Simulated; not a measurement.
# Cr2Ca2F12, PBE +U: a self-consistent calculation at fixed positions

Program: an electronic-structure code (development build), plane waves with its own PAW datasets. The cell matches entry 1525280 of the Crystallography Open Database, at 1.006 times its volume per atom.

## Input

Lengths are in Å, energies in eV and positions fractional. Keys for the starting density, mixing and convergence are left out.

```yaml
crystal:
  lattice:
    - [2.67348347, 1.54353588, 4.72736611]
    - [-2.67348347, 1.54353588, 4.72736611]
    - [0.0, -6.17414354, 9.45473222]
  atoms:
    - { symbol: Cr, position: [0.0, 0.0, 0.0] }
    - { symbol: Cr, position: [0.0, 0.0, 0.5] }
    - { symbol: Ca, position: [0.5, 0.5, 0.25] }
    - { symbol: Ca, position: [0.5, 0.5, 0.75] }
    - { symbol: F, position: [0.22, 0.63, 0.4625] }
    - { symbol: F, position: [0.22, 0.63, 0.9625] }
    - { symbol: F, position: [0.925, 0.22, 0.315] }
    - { symbol: F, position: [0.925, 0.22, 0.815] }
    - { symbol: F, position: [0.63, 0.925, 0.11] }
    - { symbol: F, position: [0.63, 0.925, 0.61] }
    - { symbol: F, position: [0.78, 0.37, 0.0375] }
    - { symbol: F, position: [0.78, 0.37, 0.5375] }
    - { symbol: F, position: [0.075, 0.78, 0.185] }
    - { symbol: F, position: [0.075, 0.78, 0.685] }
    - { symbol: F, position: [0.37, 0.075, 0.39] }
    - { symbol: F, position: [0.37, 0.075, 0.89] }
kpoints:
  mp_grid: { grid: [4, 4, 2], shift: [0.5, 0.5, 0.0] }
magnetization:
  spin_polarized: true
scf:
  occupations: { method: fermi_dirac }
hamiltonian:
  pseudopotentials: { kind: paw }
  xc: pbe
  hubbard:
    projectors: all-electron-ortho-atomic
    sites: [{ species: Cr, l: d, u_eff: 1.54 }]
basis:
  ecutwfc: 420
```

## Result

- Free energy: -20102.0510 eV per cell, -1256.3782 eV per atom (its zero depends on the PAW datasets)
- Energy extrapolated to zero smearing: -20102.0291 eV per cell
- Valence electrons: 132
- k-points at the start of the run: 16
- Spin: collinear
- Total spin moment of the cell: about 4.0 μB

Electrons near each atom are the smooth valence density's integral over a sphere (radii in Å: Cr 1.40, Ca 1.40, F 0.96). The spheres may overlap, only waves up to 11 Å⁻¹ are summed, and the values aren't ionic charges. The spin moments are the program's own, from other spheres that don't overlap.

| Atom | Electrons | Spin moment, μB |
|---|---|---|
| Cr 1 | 14.23 | 1.71 |
| Cr 2 | 14.23 | 1.71 |
| Ca 3 | 8.47 | 0.00 |
| Ca 4 | 8.47 | 0.00 |
| F 5 | 6.69 | -0.01 |
| F 6 | 6.69 | -0.01 |
| F 7 | 6.69 | -0.01 |
| F 8 | 6.69 | -0.01 |
| F 9 | 6.69 | -0.01 |
| F 10 | 6.69 | -0.01 |
| F 11 | 6.69 | -0.01 |
| F 12 | 6.69 | -0.01 |
| F 13 | 6.69 | -0.01 |
| F 14 | 6.69 | -0.01 |
| F 15 | 6.69 | -0.01 |
| F 16 | 6.69 | -0.01 |

Long-wave Fourier components of the smooth valence density, as its integral over the cell times exp(-iG·r), in electrons:

| h k l | d, Å | Re | Im |
|---|---|---|---|
| 1 1 2 | 4.727 | 19.8 | 0.00 |
| 0 1 0 | 4.402 | 17.5 | 0.00 |
| 1 0 0 | 4.402 | 17.5 | 0.00 |
| 0 0 2 | 4.402 | 17.5 | 0.00 |
| 0 1 2 | 3.877 | 40.3 | 0.00 |
| 1 0 2 | 3.877 | 40.3 | 0.00 |
| 1 1 0 | 3.877 | 40.3 | 0.00 |
| 1 2 2 | 2.815 | 25.2 | 0.00 |
| 2 1 2 | 2.815 | 25.2 | 0.00 |
| 1 1 4 | 2.815 | 25.2 | 0.00 |
| 1 -1 0 | 2.674 | -1.66 | 0.00 |
| 0 1 -2 | 2.674 | -1.66 | 0.00 |
| 1 0 -2 | 2.674 | -1.66 | 0.00 |
| 1 2 4 | 2.419 | 0.44 | 0.00 |

This state isn't known to be the ground state.
